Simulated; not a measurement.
# B4COBr6, r2SCAN: a self-consistent calculation at fixed positions

Program: an electronic-structure code (development build), plane waves with its own PAW datasets. The cell is a known structure type with other elements put in, then strained and with its atoms displaced. It was generated, and needn't be a real material.

## Input

Lengths are in Å, energies in eV and positions fractional. Keys for the starting density, mixing and convergence are left out.

```yaml
crystal:
  lattice:
    - [6.000821, 3.402856, 2.704322]
    - [-5.981762, 3.373225, 2.700018]
    - [-0.016131, -6.787627, 2.716867]
  atoms:
    - { symbol: B, position: [0.294361, 0.277086, 0.305864] }
    - { symbol: B, position: [0.313334, 0.321955, 0.069113] }
    - { symbol: B, position: [0.070111, 0.320723, 0.300271] }
    - { symbol: B, position: [0.322537, 0.066862, 0.33282] }
    - { symbol: C, position: [0.491004, 0.494881, 0.514639] }
    - { symbol: O, position: [0.642618, 0.633502, 0.64128] }
    - { symbol: Br, position: [0.139256, 0.121184, 0.799537] }
    - { symbol: Br, position: [0.808502, 0.122387, 0.109343] }
    - { symbol: Br, position: [0.101041, 0.810166, 0.105232] }
    - { symbol: Br, position: [0.55927, 0.511276, 0.07753] }
    - { symbol: Br, position: [0.088299, 0.515966, 0.524761] }
    - { symbol: Br, position: [0.534979, 0.066356, 0.535937] }
kpoints:
  mp_grid: { grid: [3, 3, 3], shift: [0.5, 0.5, 0.5] }
magnetization:
  spin_polarized: false
scf:
  occupations: { method: fermi_dirac }
  lower_state_search: "off"
hamiltonian:
  pseudopotentials: { kind: paw }
  xc: r2scan
total_charge: -2
basis:
  ecutwfc: 500
```

## Result

- Free energy: -18197.1514 eV per cell, -1516.4293 eV per atom (its zero depends on the PAW datasets)
- Energy extrapolated to zero smearing: -18197.0250 eV per cell
- Valence electrons: 66
- k-points at the start of the run: 14
- Spin: not polarised

Electrons near each atom are the smooth valence density's integral over a sphere (radii in Å: B 1.15, C 1.06, O 0.95, Br 1.40). The spheres may overlap, only waves up to 11 Å⁻¹ are summed, and the values aren't ionic charges.

| Atom | Electrons |
|---|---|
| B 1 | 3.32 |
| B 2 | 3.14 |
| B 3 | 3.42 |
| B 4 | 3.27 |
| C 5 | 4.93 |
| O 6 | 6.05 |
| Br 7 | 6.37 |
| Br 8 | 6.38 |
| Br 9 | 6.28 |
| Br 10 | 6.32 |
| Br 11 | 6.42 |
| Br 12 | 6.36 |

Long-wave Fourier components of the smooth valence density, as its integral over the cell times exp(-iG·r), in electrons:

| h k l | d, Å | Re | Im |
|---|---|---|---|
| 1 0 0 | 6.386 | -3.06 | -6.14 |
| 0 1 0 | 6.372 | -3.30 | -8.05 |
| 0 0 1 | 6.356 | -2.91 | -5.66 |
| 1 -1 0 | 5.991 | 10.6 | -1.54 |
| 1 0 -1 | 5.916 | 9.89 | 3.03 |
| 0 1 -1 | 5.891 | 9.95 | -0.27 |
| 1 -1 -1 | 4.365 | 6.50 | -6.01 |
| 1 -1 1 | 4.354 | 6.38 | 1.99 |
| 1 1 -1 | 4.306 | 7.19 | 3.70 |
| 0 1 1 | 3.781 | 0.78 | -1.35 |
| 1 0 1 | 3.780 | 2.78 | -1.15 |
| 1 1 0 | 3.768 | 0.14 | -1.65 |
| 2 -1 0 | 3.533 | -12.8 | 2.59 |
| 1 -2 0 | 3.525 | -14.8 | -1.73 |

This state isn't known to be the ground state.
